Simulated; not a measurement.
# Mo4S7Al, PBE: a self-consistent calculation at fixed positions

Program: an electronic-structure code (development build), plane waves with its own PAW datasets. The cell is a crystal's, with a point defect. It was generated, and needn't be a real material.

## Input

Lengths are in Å, energies in eV and positions fractional. Keys for the starting density, mixing and convergence are left out.

```yaml
crystal:
  lattice:
    - [7.001094, 0.109329, 0.04432]
    - [3.555927, 6.007205, -0.064828]
    - [3.528687, 1.941538, 6.018659]
  atoms:
    - { symbol: Mo, position: [0.40451, 0.391129, 0.41135] }
    - { symbol: S, position: [0.630647, 0.645156, 0.642057] }
    - { symbol: S, position: [0.637787, 0.647496, 0.100052] }
    - { symbol: S, position: [0.629514, 0.080563, 0.649553] }
    - { symbol: Al, position: [0.008379, 0.00427, 0.978532] }
    - { symbol: S, position: [0.137989, 0.12674, 0.61454] }
    - { symbol: S, position: [0.588553, 0.140226, 0.163835] }
    - { symbol: S, position: [0.15982, 0.595904, 0.142161] }
    - { symbol: S, position: [0.129261, 0.129413, 0.149187] }
    - { symbol: Mo, position: [0.405949, 0.405672, 0.797058] }
    - { symbol: Mo, position: [0.79176, 0.392538, 0.405539] }
    - { symbol: Mo, position: [0.41277, 0.787749, 0.406849] }
kpoints:
  mp_grid: { grid: [3, 3, 3], shift: [0.0, 0.0, 0.0] }
magnetization:
  spin_polarized: false
scf:
  occupations: { method: fermi_dirac }
  lower_state_search: "off"
hamiltonian:
  pseudopotentials: { kind: paw }
  xc: pbe
basis:
  ecutwfc: 420
```

## Result

- Free energy: -26681.8073 eV per cell, -2223.4839 eV per atom (its zero depends on the PAW datasets)
- Energy extrapolated to zero smearing: -26681.7274 eV per cell
- Valence electrons: 101
- k-points at the start of the run: 14
- Spin: not polarised

Electrons near each atom are the smooth valence density's integral over a sphere (radii in Å: Mo 1.40, S 1.32, Al 1.40). The spheres may overlap, only waves up to 11 Å⁻¹ are summed, and the values aren't ionic charges.

| Atom | Electrons |
|---|---|
| Mo 1 | 12.61 |
| S 2 | 5.43 |
| S 3 | 5.42 |
| S 4 | 5.43 |
| Al 5 | 2.25 |
| S 6 | 5.40 |
| S 7 | 5.35 |
| S 8 | 5.32 |
| S 9 | 5.31 |
| Mo 10 | 12.53 |
| Mo 11 | 12.70 |
| Mo 12 | 12.69 |

Long-wave Fourier components of the smooth valence density, as its integral over the cell times exp(-iG·r), in electrons:

| h k l | d, Å | Re | Im |
|---|---|---|---|
| 0 0 1 | 6.023 | -21.6 | -11.7 |
| 1 1 1 | 5.765 | -18.5 | 11.7 |
| 0 1 0 | 5.703 | -19.1 | -12.4 |
| 1 0 0 | 5.629 | -29.0 | -5.84 |
| 1 1 0 | 5.076 | 13.0 | -4.38 |
| 1 0 1 | 5.032 | 13.8 | -4.87 |
| 0 1 1 | 4.899 | 10.9 | 4.91 |
| 0 1 -1 | 3.652 | 2.43 | 1.01 |
| 1 1 2 | 3.616 | 1.59 | 0.45 |
| 1 0 -1 | 3.563 | 8.79 | 0.08 |
| 2 1 1 | 3.500 | 8.44 | -2.71 |
| 1 2 1 | 3.488 | 1.43 | -0.88 |
| 1 -1 0 | 3.414 | 8.72 | 1.60 |
| 1 0 2 | 3.123 | 5.81 | -8.78 |

This state isn't known to be the ground state.
